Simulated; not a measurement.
# HoClO4Bi2F, r2SCAN: a self-consistent calculation at fixed positions

Program: an electronic-structure code (development build), plane waves with its own PAW datasets. The cell is a crystal's, with a point defect. It was generated, and needn't be a real material.

## Input

Lengths are in Å, energies in eV and positions fractional. Keys for the starting density, mixing and convergence are left out.

```yaml
crystal:
  lattice:
    - [3.902999, -0.007049, 0.00363]
    - [-0.007049, 3.903608, -0.007317]
    - [0.00838, -0.016888, 9.008669]
  atoms:
    - { symbol: Ho, position: [0.976411, 0.988941, 0.999636] }
    - { symbol: Cl, position: [0.940745, 0.009425, 0.514342] }
    - { symbol: O, position: [0.517885, 0.022321, 0.827259] }
    - { symbol: O, position: [0.063044, 0.464853, 0.821313] }
    - { symbol: O, position: [0.520196, 0.038037, 0.158989] }
    - { symbol: O, position: [0.950596, 0.513935, 0.150058] }
    - { symbol: Bi, position: [0.494567, 0.522342, 0.714981] }
    - { symbol: Bi, position: [0.483382, 0.462621, 0.294557] }
    - { symbol: F, position: [0.963317, 0.545346, 0.587901] }
kpoints:
  mp_grid: { grid: [5, 5, 2], shift: [0.0, 0.0, 0.5] }
magnetization:
  spin_polarized: false
scf:
  occupations: { method: fermi_dirac }
  lower_state_search: standard
hamiltonian:
  pseudopotentials: { kind: paw }
  xc: r2scan
basis:
  ecutwfc: 500
```

## Result

- Free energy: -40317.3769 eV per cell, -4479.7085 eV per atom (its zero depends on the PAW datasets)
- Energy extrapolated to zero smearing: -40317.1634 eV per cell
- Valence electrons: 89
- k-points at the start of the run: 25
- Spin: not polarised

Electrons near each atom are the smooth valence density's integral over a sphere (radii in Å: Ho 1.40, Cl 1.28, O 0.95, Bi 1.40, F 0.96). The spheres may overlap, only waves up to 11 Å⁻¹ are summed, and the values aren't ionic charges.

| Atom | Electrons |
|---|---|
| Ho 1 | 18.77 |
| Cl 2 | 6.27 |
| O 3 | 5.71 |
| O 4 | 5.78 |
| O 5 | 5.71 |
| O 6 | 5.66 |
| Bi 7 | 13.03 |
| Bi 8 | 12.68 |
| F 9 | 6.81 |

Long-wave Fourier components of the smooth valence density, as its integral over the cell times exp(-iG·r), in electrons:

| h k l | d, Å | Re | Im |
|---|---|---|---|
| 0 0 1 | 9.009 | 12.5 | 5.26 |
| 0 0 2 | 4.504 | -4.64 | -6.70 |
| 0 1 0 | 3.904 | -4.75 | -1.03 |
| 1 0 0 | 3.903 | 5.63 | 4.83 |
| 0 1 -1 | 3.587 | 23.1 | 1.94 |
| 1 0 1 | 3.584 | 12.0 | 3.76 |
| 1 0 -1 | 3.579 | 8.94 | -2.76 |
| 0 1 1 | 3.577 | 16.8 | -3.94 |
| 0 0 3 | 3.003 | 3.52 | 1.83 |
| 0 1 -2 | 2.955 | 24.0 | -0.74 |
| 1 0 2 | 2.952 | 36.9 | -1.58 |
| 1 0 -2 | 2.947 | 28.0 | 11.1 |
| 0 1 2 | 2.945 | 30.6 | 7.03 |
| 1 -1 0 | 2.765 | 9.10 | 0.38 |

This state isn't known to be the ground state.
